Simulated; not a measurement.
# Rb3Tb, PBE: a self-consistent calculation at fixed positions

Program: an electronic-structure code (development build), plane waves with its own PAW datasets. The cell is a known structure type with other elements put in, then strained and with its atoms displaced. It was generated, and needn't be a real material.

## Input

Lengths are in Å, energies in eV and positions fractional. Keys for the starting density, mixing and convergence are left out.

```yaml
crystal:
  lattice:
    - [5.149276, 0.027134, 0.052433]
    - [0.027134, 5.184292, -0.082311]
    - [0.052433, -0.082311, 5.200821]
  atoms:
    - { symbol: Rb, position: [0.000462, 0.487989, 0.504409] }
    - { symbol: Rb, position: [0.495525, 0.987003, 0.507367] }
    - { symbol: Rb, position: [0.507531, 0.480587, 0.985791] }
    - { symbol: Tb, position: [0.001844, 0.001765, 0.996584] }
kpoints:
  mp_grid: { grid: [4, 4, 4], shift: [0.5, 0.5, 0.0] }
magnetization:
  spin_polarized: false
scf:
  occupations: { method: fermi_dirac }
  lower_state_search: "off"
hamiltonian:
  pseudopotentials: { kind: paw }
  xc: pbe
basis:
  ecutwfc: 420
```

## Result

- Free energy: -19736.3222 eV per cell, -4934.0805 eV per atom (its zero depends on the PAW datasets)
- Energy extrapolated to zero smearing: -19735.8242 eV per cell
- Valence electrons: 46
- k-points at the start of the run: 32
- Spin: not polarised

Electrons near each atom are the smooth valence density's integral over a sphere (radii in Å: Rb 1.40, Tb 1.40). The spheres may overlap, only waves up to 11 Å⁻¹ are summed, and the values aren't ionic charges.

| Atom | Electrons |
|---|---|
| Rb 1 | 7.55 |
| Rb 2 | 7.55 |
| Rb 3 | 7.55 |
| Tb 4 | 16.92 |

Long-wave Fourier components of the smooth valence density, as its integral over the cell times exp(-iG·r), in electrons:

| h k l | d, Å | Re | Im |
|---|---|---|---|
| 0 0 1 | 5.198 | 9.07 | 1.40 |
| 0 1 0 | 5.182 | 9.13 | -0.92 |
| 1 0 0 | 5.148 | 9.08 | -0.07 |
| 0 1 -1 | 3.730 | 8.19 | -0.74 |
| 1 0 1 | 3.696 | 8.16 | -0.02 |
| 1 1 0 | 3.672 | 8.15 | -0.85 |
| 1 -1 0 | 3.632 | 8.04 | -0.18 |
| 1 0 -1 | 3.621 | 8.11 | 0.49 |
| 0 1 1 | 3.613 | 8.19 | -0.86 |
| 1 -1 1 | 3.030 | 24.1 | -0.92 |
| 1 1 -1 | 3.011 | 23.9 | 0.46 |
| 1 1 1 | 2.988 | 23.7 | 1.09 |
| 1 -1 -1 | 2.927 | 23.2 | -1.50 |
| 0 0 2 | 2.599 | 20.5 | 0.56 |

This state isn't known to be the ground state.
